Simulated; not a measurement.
# O3TbBi2I, r2SCAN: a self-consistent calculation at fixed positions

Program: an electronic-structure code (development build), plane waves with its own PAW datasets. The cell is a crystal's, with a point defect. It was generated, and needn't be a real material.

## Input

Lengths are in Å, energies in eV and positions fractional. Keys for the starting density, mixing and convergence are left out.

```yaml
crystal:
  lattice:
    - [3.973282, -0.001999, 0.001931]
    - [-0.001999, 3.972207, -0.001761]
    - [0.004724, -0.004307, 9.71086]
  atoms:
    - { symbol: O, position: [0.505927, 0.998687, 0.851369] }
    - { symbol: O, position: [0.991514, 0.48819, 0.856978] }
    - { symbol: O, position: [0.491773, 0.988033, 0.142275] }
    - { symbol: Tb, position: [0.006681, 0.001357, 0.002239] }
    - { symbol: Bi, position: [0.506761, 0.488295, 0.743134] }
    - { symbol: Bi, position: [0.495714, 0.501951, 0.256839] }
    - { symbol: I, position: [0.011637, 0.997776, 0.49637] }
kpoints:
  mp_grid: { grid: [5, 5, 2], shift: [0.0, 0.0, 0.5] }
magnetization:
  spin_polarized: false
scf:
  occupations: { method: fermi_dirac }
  lower_state_search: standard
hamiltonian:
  pseudopotentials: { kind: paw }
  xc: r2scan
basis:
  ecutwfc: 500
```

## Result

- Free energy: -44011.4668 eV per cell, -6287.3524 eV per atom (its zero depends on the PAW datasets)
- Energy extrapolated to zero smearing: -44011.4223 eV per cell
- Valence electrons: 84
- k-points at the start of the run: 25
- Spin: not polarised

Electrons near each atom are the smooth valence density's integral over a sphere (radii in Å: O 0.95, Tb 1.40, Bi 1.40, I 1.40). The spheres may overlap, only waves up to 11 Å⁻¹ are summed, and the values aren't ionic charges.

| Atom | Electrons |
|---|---|
| O 1 | 5.70 |
| O 2 | 5.69 |
| O 3 | 5.67 |
| Tb 4 | 16.72 |
| Bi 5 | 12.66 |
| Bi 6 | 12.67 |
| I 7 | 15.11 |

Long-wave Fourier components of the smooth valence density, as its integral over the cell times exp(-iG·r), in electrons:

| h k l | d, Å | Re | Im |
|---|---|---|---|
| 0 0 1 | 9.711 | 11.4 | 4.08 |
| 0 0 2 | 4.855 | 2.38 | 5.44 |
| 1 0 0 | 3.973 | 1.26 | -1.14 |
| 0 1 0 | 3.972 | 11.5 | -0.50 |
| 1 0 1 | 3.679 | -1.91 | 3.72 |
| 0 1 -1 | 3.678 | 4.02 | 3.77 |
| 1 0 -1 | 3.676 | 0.56 | -2.88 |
| 0 1 1 | 3.675 | 6.71 | -4.22 |
| 0 0 3 | 3.237 | -9.38 | 0.39 |
| 1 0 2 | 3.076 | 38.7 | 3.34 |
| 0 1 -2 | 3.076 | 36.4 | 4.86 |
| 1 0 -2 | 3.074 | 39.9 | -6.17 |
| 0 1 2 | 3.073 | 37.5 | -3.80 |
| 1 -1 0 | 2.811 | 21.9 | -1.36 |

This state isn't known to be the ground state.
